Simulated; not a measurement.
# HfP, PBE: a self-consistent calculation at fixed positions

Program: an electronic-structure code (development build), plane waves with its own PAW datasets. The cell is a known structure type with other elements put in, then strained and with its atoms displaced. It was generated, and needn't be a real material.

## Input

Lengths are in Å, energies in eV and positions fractional. Keys for the starting density, mixing and convergence are left out.

```yaml
crystal:
  lattice:
    - [-0.035158, 2.739064, 2.662477]
    - [2.788976, -0.048532, 2.675851]
    - [2.718587, 2.682048, 0.021858]
  atoms:
    - { symbol: Hf, position: [0.914219, 0.002775, 0.082713] }
    - { symbol: P, position: [0.495011, 0.539731, 0.537207] }
kpoints:
  mp_grid: { grid: [6, 6, 6], shift: [0.0, 0.5, 0.0] }
magnetization:
  spin_polarized: false
scf:
  occupations: { method: fermi_dirac }
  lower_state_search: "off"
hamiltonian:
  pseudopotentials: { kind: paw }
  xc: pbe
basis:
  ecutwfc: 420
```

## Result

- Free energy: -16478.8504 eV per cell, -8239.4252 eV per atom (its zero depends on the PAW datasets)
- Energy extrapolated to zero smearing: -16478.8310 eV per cell
- Valence electrons: 31
- k-points at the start of the run: 108
- Spin: not polarised

Electrons near each atom are the smooth valence density's integral over a sphere (radii in Å: Hf 1.40, P 1.39). The spheres may overlap, only waves up to 11 Å⁻¹ are summed, and the values aren't ionic charges.

| Atom | Electrons |
|---|---|
| Hf 1 | 23.95 |
| P 2 | 4.83 |

Long-wave Fourier components of the smooth valence density, as the integral over the cell of the density times exp(-iG·r), in electrons:

| h k l | d, Å | Re | Im |
|---|---|---|---|
| 0 1 0 | 3.190 | 16.0 | 0.23 |
| 1 0 0 | 3.169 | 13.3 | 9.22 |
| 1 1 1 | 3.118 | 16.0 | 0.96 |
| 0 0 1 | 3.085 | 13.4 | -8.35 |
| 0 1 1 | 2.770 | 15.4 | -9.10 |
| 1 0 1 | 2.733 | 17.6 | 0.03 |
| 1 1 0 | 2.658 | 15.0 | 7.61 |
| 1 -1 0 | 1.984 | 10.5 | 6.44 |
| 1 2 1 | 1.930 | 11.7 | -0.36 |
| 1 1 2 | 1.909 | 10.2 | -5.84 |
| 2 1 1 | 1.909 | 9.98 | 5.77 |
| 1 0 -1 | 1.905 | 5.80 | 9.97 |
| 0 1 -1 | 1.902 | 10.1 | 5.44 |
| 0 2 1 | 1.685 | 8.29 | -5.11 |

This state isn't known to be the ground state.
